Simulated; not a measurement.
# GaTl, HSE06: a self-consistent calculation at fixed positions

Program: an electronic-structure code (development build), plane waves with its own PAW datasets. The cell is a known structure type with other elements put in, then strained and with its atoms displaced. It was generated, and needn't be a real material.

## Input

Lengths are in Å, energies in eV and positions fractional. Keys for the starting density, mixing and convergence are left out.

```yaml
crystal:
  lattice:
    - [3.650867, -0.009387, 0.000269]
    - [-0.009387, 3.630141, -0.007995]
    - [0.000269, -0.007995, 3.614936]
  atoms:
    - { symbol: Ga, position: [0.01794, 0.984704, 0.023482] }
    - { symbol: Tl, position: [0.532002, 0.485735, 0.50092] }
kpoints:
  mp_grid: { grid: [3, 3, 3], shift: [0, 0, 0] }
magnetization:
  spin_polarized: false
scf:
  occupations: { method: fermi_dirac }
hamiltonian:
  pseudopotentials: { kind: paw }
  xc: hse06
basis:
  ecutwfc: 420
```

## Result

The hybrid ran on the mesh above. Its free energy and density were then corrected to a 5×5×5 mesh, by adding the change that a PBE run showed between the two meshes.

- Free energy: -15230.9457 eV per cell, -7615.4728 eV per atom (its zero depends on the PAW datasets)
- Valence electrons: 26
- k-points at the start of the run: 14
- Spin: not polarised

Electrons near each atom are the smooth valence density's integral over a sphere (radii in Å: Ga 1.40, Tl 1.40). The spheres may overlap, only waves up to 11 Å⁻¹ are summed, and the values aren't ionic charges.

| Atom | Electrons |
|---|---|
| Ga 1 | 11.64 |
| Tl 2 | 11.36 |

Long-wave Fourier components of the smooth valence density, as its integral over the cell times exp(-iG·r), in electrons:

| h k l | d, Å | Re | Im |
|---|---|---|---|
| 1 0 0 | 3.651 | 1.75 | 0.54 |
| 0 1 0 | 3.630 | 1.65 | 0.21 |
| 0 0 1 | 3.615 | 1.56 | -1.40 |
| 1 -1 0 | 2.581 | 13.6 | -3.36 |
| 1 0 1 | 2.569 | 13.5 | -3.29 |
| 1 0 -1 | 2.569 | 13.8 | -0.82 |
| 1 1 0 | 2.567 | 13.9 | -0.77 |
| 0 1 -1 | 2.567 | 13.7 | 2.53 |
| 0 1 1 | 2.556 | 13.9 | 0.05 |
| 1 -1 1 | 2.104 | 2.75 | -1.29 |
| 1 -1 -1 | 2.097 | 3.18 | 0.73 |
| 1 1 -1 | 2.096 | 2.99 | 1.38 |
| 1 1 1 | 2.090 | 2.97 | -0.69 |
| 2 0 0 | 1.825 | 9.23 | -2.69 |

This state isn't known to be the ground state.
